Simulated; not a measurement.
# Sm2Ge6Cr2, PBE: a self-consistent calculation at fixed positions

Program: an electronic-structure code (development build), plane waves with its own PAW datasets. The cell is a known structure type with other elements put in, at an estimated volume. It was generated, and needn't be a real material.

## Input

Lengths are in Å, energies in eV and positions fractional. Keys for the starting density, mixing and convergence are left out.

```yaml
crystal:
  lattice:
    - [6.04367378, 0.0, 0.0]
    - [-3.02183738, 5.23397729, 0.0]
    - [0.0, 0.0, 5.61454782]
  atoms:
    - { symbol: Sm, position: [0.3333, 0.6667, 0.75] }
    - { symbol: Sm, position: [0.6666, 0.3333, 0.25] }
    - { symbol: Ge, position: [0.19322, 0.3864, 0.25] }
    - { symbol: Ge, position: [0.80682, 0.19322, 0.75] }
    - { symbol: Ge, position: [0.6136, 0.80682, 0.25] }
    - { symbol: Ge, position: [0.80678, 0.6136, 0.75] }
    - { symbol: Ge, position: [0.19318, 0.80678, 0.25] }
    - { symbol: Ge, position: [0.3864, 0.19318, 0.75] }
    - { symbol: Cr, position: [0.0, 0.0, 0.0] }
    - { symbol: Cr, position: [0.0, 0.0, 0.5] }
kpoints:
  mp_grid: { grid: [4, 4, 3], shift: [0.0, 0.0, 0.0] }
magnetization:
  spin_polarized: true
scf:
  occupations: { method: fermi_dirac }
hamiltonian:
  pseudopotentials: { kind: paw }
  xc: pbe
basis:
  ecutwfc: 420
```

## Result

- Free energy: -49018.5374 eV per cell, -4901.8537 eV per atom (its zero depends on the PAW datasets)
- Energy extrapolated to zero smearing: -49018.2761 eV per cell
- Valence electrons: 144
- k-points at the start of the run: 20
- Spin: collinear
- Total spin moment of the cell: about 8.1 μB

Electrons near each atom are the smooth valence density's integral over a sphere (radii in Å: Sm 1.40, Ge 1.40, Cr 1.40). The spheres may overlap, only waves up to 11 Å⁻¹ are summed, and the values aren't ionic charges. The spin moments are the program's own, from other spheres that don't overlap.

| Atom | Electrons | Spin moment, μB |
|---|---|---|
| Sm 1 | 13.86 | 5.54 |
| Sm 2 | 13.86 | 5.54 |
| Ge 3 | 13.23 | 0.00 |
| Ge 4 | 13.23 | 0.00 |
| Ge 5 | 13.23 | 0.00 |
| Ge 6 | 13.23 | 0.00 |
| Ge 7 | 13.23 | 0.00 |
| Ge 8 | 13.23 | 0.00 |
| Cr 9 | 13.70 | -1.53 |
| Cr 10 | 13.70 | -1.53 |

Long-wave Fourier components of the smooth valence density, as its integral over the cell times exp(-iG·r), in electrons:

| h k l | d, Å | Re | Im |
|---|---|---|---|
| 0 1 0 | 5.234 | 10.2 | 0.00 |
| 1 -1 0 | 5.234 | 10.2 | 0.00 |
| 1 0 0 | 5.234 | 10.2 | 0.00 |
| 0 1 1 | 3.829 | 8.17 | 0.00 |
| 0 1 -1 | 3.829 | -8.17 | 0.00 |
| 1 -1 1 | 3.829 | 8.17 | -0.01 |
| 1 -1 -1 | 3.829 | -8.17 | 0.01 |
| 1 0 1 | 3.829 | -8.17 | 0.01 |
| 1 0 -1 | 3.829 | 8.17 | -0.01 |
| 1 -2 0 | 3.022 | 21.7 | 0.01 |
| 1 1 0 | 3.022 | 21.7 | 0.01 |
| 2 -1 0 | 3.022 | 21.7 | 0.01 |
| 0 0 2 | 2.807 | -54.0 | 0.00 |
| 0 2 0 | 2.617 | -14.8 | 0.00 |

This state isn't known to be the ground state. An open f shell has many self-consistent states, and a run often ends in a higher one.
